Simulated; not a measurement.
# Cd3Nb, a composed functional: a self-consistent calculation at fixed positions

Program: an electronic-structure code (development build), plane waves with its own PAW datasets. The cell is strained, with displaced atoms. It was generated, and needn't be a real material.

## Input

Lengths are in Å, energies in eV and positions fractional. Keys for the starting density, mixing and convergence are left out.

```yaml
crystal:
  lattice:
    - [4.284429, -0.009515, 0.053593]
    - [-0.009515, 4.250418, 0.001231]
    - [0.053593, 0.001231, 4.313325]
  atoms:
    - { symbol: Cd, position: [0.006365, 0.55056, 0.476452] }
    - { symbol: Cd, position: [0.477507, 0.017449, 0.47514] }
    - { symbol: Cd, position: [0.482714, 0.532442, 0.980677] }
    - { symbol: Nb, position: [0.987274, 0.000255, 0.948228] }
kpoints:
  mp_grid: { grid: [4, 4, 4], shift: [0.5, 0.5, 0.5] }
magnetization:
  spin_polarized: false
scf:
  occupations: { method: fermi_dirac }
  lower_state_search: "off"
hamiltonian:
  pseudopotentials: { kind: paw }
  xc:
    exchange: { pbe: { weight: 1.0, kappa: 0.569, mu: 0.2653 } }
    correlation: lyp
basis:
  ecutwfc: 420
```

## Result

- Free energy: -29405.9395 eV per cell, -7351.4849 eV per atom (its zero depends on the PAW datasets)
- Energy extrapolated to zero smearing: -29405.9043 eV per cell
- Valence electrons: 73
- k-points at the start of the run: 32
- Spin: not polarised

Electrons near each atom are the smooth valence density's integral over a sphere (radii in Å: Cd 1.40, Nb 1.40). The spheres may overlap, only waves up to 11 Å⁻¹ are summed, and the values aren't ionic charges.

| Atom | Electrons |
|---|---|
| Cd 1 | 18.95 |
| Cd 2 | 18.93 |
| Cd 3 | 18.94 |
| Nb 4 | 11.19 |

Long-wave Fourier components of the smooth valence density, as its integral over the cell times exp(-iG·r), in electrons:

| h k l | d, Å | Re | Im |
|---|---|---|---|
| 0 0 1 | 4.312 | -7.19 | 0.02 |
| 1 0 0 | 4.283 | -6.75 | -3.95 |
| 0 1 0 | 4.250 | -5.92 | 6.55 |
| 1 0 1 | 3.078 | -7.52 | 2.16 |
| 0 1 1 | 3.028 | -7.28 | 0.39 |
| 0 1 -1 | 3.026 | -7.39 | -0.36 |
| 1 -1 0 | 3.024 | -6.51 | -2.39 |
| 1 1 0 | 3.010 | -6.00 | 3.56 |
| 1 0 -1 | 3.002 | -6.75 | 0.84 |
| 1 -1 1 | 2.496 | 36.8 | 16.4 |
| 1 1 1 | 2.490 | 39.3 | 2.14 |
| 1 -1 -1 | 2.456 | 39.1 | 3.49 |
| 1 1 -1 | 2.448 | 37.6 | -10.7 |
| 0 0 2 | 2.156 | 32.3 | 11.0 |

This state isn't known to be the ground state.
